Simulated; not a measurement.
# H8Na2Ga2Si, a composed functional: a self-consistent calculation at fixed positions

Program: an electronic-structure code (development build), plane waves with its own PAW datasets. The cell is a crystal's, with a point defect. It was generated, and needn't be a real material.

## Input

Lengths are in Å, energies in eV and positions fractional. Keys for the starting density, mixing and convergence are left out.

```yaml
crystal:
  lattice:
    - [3.620817, 3.317566, -0.004247]
    - [3.788024, -3.499442, -0.0274]
    - [0.031744, -0.025262, -7.43231]
  atoms:
    - { symbol: H, position: [0.178972, 0.199485, 0.748274] }
    - { symbol: H, position: [0.825609, 0.795399, 0.249795] }
    - { symbol: H, position: [0.19917, 0.17995, 0.249992] }
    - { symbol: H, position: [0.800837, 0.820874, 0.747984] }
    - { symbol: H, position: [0.683398, 0.300566, 0.574867] }
    - { symbol: H, position: [0.306699, 0.686137, 0.070503] }
    - { symbol: H, position: [0.299563, 0.683669, 0.42786] }
    - { symbol: H, position: [0.690619, 0.30918, 0.929128] }
    - { symbol: Na, position: [0.356696, 0.639933, 0.751373] }
    - { symbol: Na, position: [0.648219, 0.352199, 0.24865] }
    - { symbol: Ga, position: [0.83441, 0.157819, 0.75172] }
    - { symbol: Ga, position: [0.164289, 0.837151, 0.250326] }
    - { symbol: Si, position: [0.877253, 0.607326, 0.955805] }
kpoints:
  mp_grid: { grid: [4, 4, 3], shift: [0.5, 0.5, 0.5] }
magnetization:
  spin_polarized: false
scf:
  occupations: { method: fermi_dirac }
  lower_state_search: "off"
hamiltonian:
  pseudopotentials: { kind: paw }
  xc: { exchange: { b88: 0.84, pbe: 0.16 }, correlation: pbesol }
basis:
  ecutwfc: 420
```

## Result

- Free energy: -11339.0027 eV per cell, -872.2310 eV per atom (its zero depends on the PAW datasets)
- Energy extrapolated to zero smearing: -11338.9613 eV per cell
- Valence electrons: 56
- k-points at the start of the run: 24
- Spin: not polarised

Electrons near each atom are the smooth valence density's integral over a sphere (radii in Å: H 0.66, Na 1.40, Ga 1.40, Si 1.40). The spheres may overlap, only waves up to 11 Å⁻¹ are summed, and the values aren't ionic charges.

| Atom | Electrons |
|---|---|
| H 1 | 0.63 |
| H 2 | 0.65 |
| H 3 | 0.62 |
| H 4 | 0.64 |
| H 5 | 0.66 |
| H 6 | 0.64 |
| H 7 | 0.66 |
| H 8 | 0.68 |
| Na 9 | 8.26 |
| Na 10 | 8.20 |
| Ga 11 | 12.29 |
| Ga 12 | 12.27 |
| Si 13 | 3.07 |

Long-wave Fourier components of the smooth valence density, as its integral over the cell times exp(-iG·r), in electrons:

| h k l | d, Å | Re | Im |
|---|---|---|---|
| 0 0 1 | 7.432 | 3.34 | 0.91 |
| 0 1 0 | 5.139 | 0.23 | 1.60 |
| 1 0 0 | 4.894 | 3.72 | 1.76 |
| 0 1 1 | 4.248 | 5.67 | 0.76 |
| 0 1 -1 | 4.206 | -9.05 | 1.65 |
| 1 0 1 | 4.089 | -6.81 | 1.59 |
| 1 0 -1 | 4.086 | 9.31 | 1.33 |
| 0 0 2 | 3.716 | -34.1 | 1.12 |
| 1 1 0 | 3.701 | 33.4 | 0.50 |
| 1 -1 0 | 3.405 | -11.6 | -1.20 |
| 1 1 1 | 3.324 | -1.82 | -0.71 |
| 1 1 -1 | 3.302 | -0.46 | 0.10 |
| 1 -1 -1 | 3.103 | 28.5 | -1.43 |
| 1 -1 1 | 3.088 | -28.8 | -0.45 |

This state isn't known to be the ground state.
